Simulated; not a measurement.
# Sr2GaTaF6, r2SCAN: a self-consistent calculation at fixed positions

Program: an electronic-structure code (development build), plane waves with its own PAW datasets. The cell is a known structure type with other elements put in, then strained and with its atoms displaced. It was generated, and needn't be a real material.

## Input

Lengths are in Å, energies in eV and positions fractional. Keys for the starting density, mixing and convergence are left out.

```yaml
crystal:
  lattice:
    - [-0.162419, 5.67294, 0.068701]
    - [5.889986, -0.162419, 0.042102]
    - [2.833975, 2.70662, -4.06097]
  atoms:
    - { symbol: Sr, position: [0.75974, 0.247474, 0.500191] }
    - { symbol: Sr, position: [0.24758, 0.730481, 0.519572] }
    - { symbol: Ga, position: [0.000775, 0.003167, 0.009071] }
    - { symbol: Ta, position: [0.496914, 0.507876, 0.004519] }
    - { symbol: F, position: [0.251678, 0.264165, 0.492422] }
    - { symbol: F, position: [0.757919, 0.747256, 0.500853] }
    - { symbol: F, position: [0.230429, 0.263429, 0.0011] }
    - { symbol: F, position: [0.281897, 0.767132, 0.990452] }
    - { symbol: F, position: [0.769725, 0.724354, 0.005817] }
    - { symbol: F, position: [0.736042, 0.226948, 0.993513] }
kpoints:
  mp_grid: { grid: [4, 4, 5], shift: [0.0, 0.5, 0.5] }
magnetization:
  spin_polarized: false
scf:
  occupations: { method: fermi_dirac }
  lower_state_search: "off"
hamiltonian:
  pseudopotentials: { kind: paw }
  xc: r2scan
total_charge: 2
basis:
  ecutwfc: 500
```

## Result

- Free energy: -25731.8991 eV per cell, -2573.1899 eV per atom (its zero depends on the PAW datasets)
- Energy extrapolated to zero smearing: -25731.7466 eV per cell
- Valence electrons: 86
- k-points at the start of the run: 40
- Spin: not polarised

Electrons near each atom are the smooth valence density's integral over a sphere (radii in Å: Sr 1.40, Ga 1.40, Ta 1.40, F 0.96). The spheres may overlap, only waves up to 11 Å⁻¹ are summed, and the values aren't ionic charges.

| Atom | Electrons |
|---|---|
| Sr 1 | 7.87 |
| Sr 2 | 7.87 |
| Ga 3 | 12.41 |
| Ta 4 | 11.60 |
| F 5 | 6.77 |
| F 6 | 6.76 |
| F 7 | 6.79 |
| F 8 | 6.77 |
| F 9 | 6.79 |
| F 10 | 6.73 |

Long-wave Fourier components of the smooth valence density, as its integral over the cell times exp(-iG·r), in electrons:

| h k l | d, Å | Re | Im |
|---|---|---|---|
| 0 1 0 | 4.821 | 0.08 | 0.20 |
| 0 1 1 | 4.751 | 1.82 | -0.01 |
| 1 0 0 | 4.721 | 1.99 | -0.15 |
| 1 0 1 | 4.614 | 1.31 | -0.62 |
| 1 -1 0 | 4.201 | 18.7 | 2.43 |
| 0 0 1 | 4.115 | 19.1 | 0.05 |
| 1 1 1 | 3.970 | 18.6 | -1.71 |
| 1 -1 -1 | 2.950 | 13.4 | 2.31 |
| 0 2 1 | 2.941 | 14.2 | -3.02 |
| 1 -1 1 | 2.929 | 13.0 | -2.17 |
| 1 1 0 | 2.897 | 13.1 | -0.09 |
| 2 0 1 | 2.833 | 13.6 | -1.00 |
| 1 1 2 | 2.819 | 12.3 | -1.42 |
| 1 -2 0 | 2.544 | -2.41 | -0.15 |

This state isn't known to be the ground state.
